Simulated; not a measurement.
# Ti2Cl4, LDA with spin-orbit coupling: a self-consistent calculation at fixed positions

Program: an electronic-structure code (development build), plane waves with its own PAW datasets. The cell matches entry 9009121 of the Crystallography Open Database, at 1.010 times its volume per atom.

## Input

Lengths are in Å, energies in eV and positions fractional. Keys for the starting density, mixing and convergence are left out.

```yaml
crystal:
  lattice:
    - [1.786246, 3.093871, 0.0]
    - [-1.786245, 3.093871, 5.893957]
    - [3.572491, 0.0, 5.893957]
  atoms:
    - { symbol: Ti, position: [0.0, 0.0, 0.0], spin: 1, spin_axis: [0.51834, 0.0, 0.85517] }
    - { symbol: Ti, position: [0.5, 0.5, 0.5], spin: -1, spin_axis: [0.51834, 0.0, 0.85517] }
    - { symbol: Cl, position: [0.375, 0.29167, 0.95833] }
    - { symbol: Cl, position: [0.875, 0.79167, 0.45833] }
    - { symbol: Cl, position: [0.125, 0.20833, 0.54167] }
    - { symbol: Cl, position: [0.625, 0.70833, 0.04167] }
kpoints:
  mp_grid: { grid: [5, 4, 4], shift: [0.0, 0.5, 0.5] }
magnetization:
  noncollinear: true
  spin_orbit: true
scf:
  occupations: { method: fermi_dirac }
hamiltonian:
  pseudopotentials: { kind: paw_fr }
  xc: lda
basis:
  ecutwfc: 420
```

## Result

- Free energy: -9085.4745 eV per cell, -1514.2458 eV per atom (its zero depends on the PAW datasets)
- Energy extrapolated to zero smearing: -9085.3807 eV per cell
- Valence electrons: 52
- k-points at the start of the run: 40
- Spin: spinor wavefunctions
- Total spin moment of the cell: about (0.0, 0.0, 0.0) μB

Electrons near each atom are the smooth valence density's integral over a sphere (radii in Å: Ti 1.40, Cl 1.28). The spheres may overlap, only waves up to 11 Å⁻¹ are summed, and the values aren't ionic charges. The spin moments are the program's own, under a smooth weight round each atom that overlaps its neighbours', so an atom can show some of a neighbour's spin and they needn't add up to the total.

| Atom | Electrons | Spin moment (x, y, z), μB |
|---|---|---|
| Ti 1 | 10.83 | 0.53, 0.00, 0.88 |
| Ti 2 | 10.83 | -0.53, 0.00, -0.88 |
| Cl 3 | 6.22 | 0.01, 0.00, 0.01 |
| Cl 4 | 6.22 | -0.01, 0.00, -0.01 |
| Cl 5 | 6.22 | -0.01, 0.00, -0.01 |
| Cl 6 | 6.22 | 0.01, 0.00, 0.01 |

Long-wave Fourier components of the smooth valence density, as its integral over the cell times exp(-iG·r), in electrons:

| h k l | d, Å | Re | Im |
|---|---|---|---|
| 0 1 1 | 5.894 | 20.4 | 0.00 |
| 1 1 0 | 3.094 | 7.71 | 0.00 |
| 1 0 1 | 3.094 | 7.71 | 0.00 |
| 0 1 -1 | 3.094 | 7.70 | 0.00 |
| 0 2 2 | 2.947 | 0.90 | 0.00 |
| 1 0 -1 | 2.739 | 3.07 | 0.00 |
| 1 2 1 | 2.739 | 24.0 | 0.00 |
| 1 1 2 | 2.739 | 3.07 | 0.00 |
| 1 -1 0 | 2.739 | 24.0 | 0.00 |
| 0 0 2 | 2.739 | 23.9 | 0.00 |
| 0 2 0 | 2.739 | 3.09 | 0.00 |
| 1 -1 -2 | 2.134 | 13.8 | 0.00 |
| 1 3 2 | 2.134 | 14.2 | 0.00 |
| 1 2 3 | 2.134 | 13.8 | 0.00 |

This state isn't known to be the ground state.
